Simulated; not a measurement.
# Si2Gd2Bi2, a composed functional: a self-consistent calculation at fixed positions

Program: an electronic-structure code (development build), plane waves with its own PAW datasets. The cell is a known structure type with other elements put in, at an estimated volume. It was generated, and needn't be a real material.

## Input

Lengths are in Å, energies in eV and positions fractional. Keys for the starting density, mixing and convergence are left out.

```yaml
crystal:
  lattice:
    - [4.714723, 0.0, 0.0]
    - [-2.357361, 4.083071, 0.0]
    - [0.0, 0.0, 8.179485]
  atoms:
    - { symbol: Si, position: [0.3333, 0.6667, 0.75] }
    - { symbol: Si, position: [0.6666, 0.3333, 0.25] }
    - { symbol: Gd, position: [0.0, 0.0, 0.0] }
    - { symbol: Gd, position: [0.0, 0.0, 0.5] }
    - { symbol: Bi, position: [0.3333, 0.6667, 0.25] }
    - { symbol: Bi, position: [0.6666, 0.3333, 0.75] }
kpoints:
  mp_grid: { grid: [5, 5, 3], shift: [0.0, 0.0, 0.0] }
magnetization:
  spin_polarized: false
scf:
  occupations: { method: fermi_dirac }
  lower_state_search: standard
hamiltonian:
  pseudopotentials: { kind: paw }
  xc: { exchange: r2scan, correlation: pbe }
basis:
  ecutwfc: 500
```

## Result

- Free energy: -44772.3790 eV per cell, -7462.0632 eV per atom (its zero depends on the PAW datasets)
- Energy extrapolated to zero smearing: -44772.2790 eV per cell
- Valence electrons: 74
- k-points at the start of the run: 18
- Spin: not polarised

Electrons near each atom are the smooth valence density's integral over a sphere (radii in Å: Si 1.40, Gd 1.40, Bi 1.40). The spheres may overlap, only waves up to 11 Å⁻¹ are summed, and the values aren't ionic charges.

| Atom | Electrons |
|---|---|
| Si 1 | 3.24 |
| Si 2 | 3.24 |
| Gd 3 | 15.80 |
| Gd 4 | 15.80 |
| Bi 5 | 13.00 |
| Bi 6 | 13.00 |

Long-wave Fourier components of the smooth valence density, as its integral over the cell times exp(-iG·r), in electrons:

| h k l | d, Å | Re | Im |
|---|---|---|---|
| 0 0 2 | 4.090 | 1.38 | 0.00 |
| 0 1 0 | 4.083 | 13.5 | 0.00 |
| 1 -1 0 | 4.083 | 13.5 | 0.00 |
| 1 0 0 | 4.083 | 13.5 | 0.00 |
| 0 1 1 | 3.653 | 13.5 | 0.00 |
| 0 1 -1 | 3.653 | -13.5 | 0.00 |
| 1 -1 1 | 3.653 | 13.5 | 0.00 |
| 1 -1 -1 | 3.653 | -13.5 | 0.00 |
| 1 0 1 | 3.653 | -13.5 | 0.00 |
| 1 0 -1 | 3.653 | 13.5 | 0.00 |
| 0 1 2 | 2.889 | 28.9 | 0.00 |
| 0 1 -2 | 2.889 | 28.9 | 0.00 |
| 1 0 2 | 2.889 | 28.9 | 0.00 |
| 1 0 -2 | 2.889 | 28.9 | 0.00 |

This state isn't known to be the ground state.
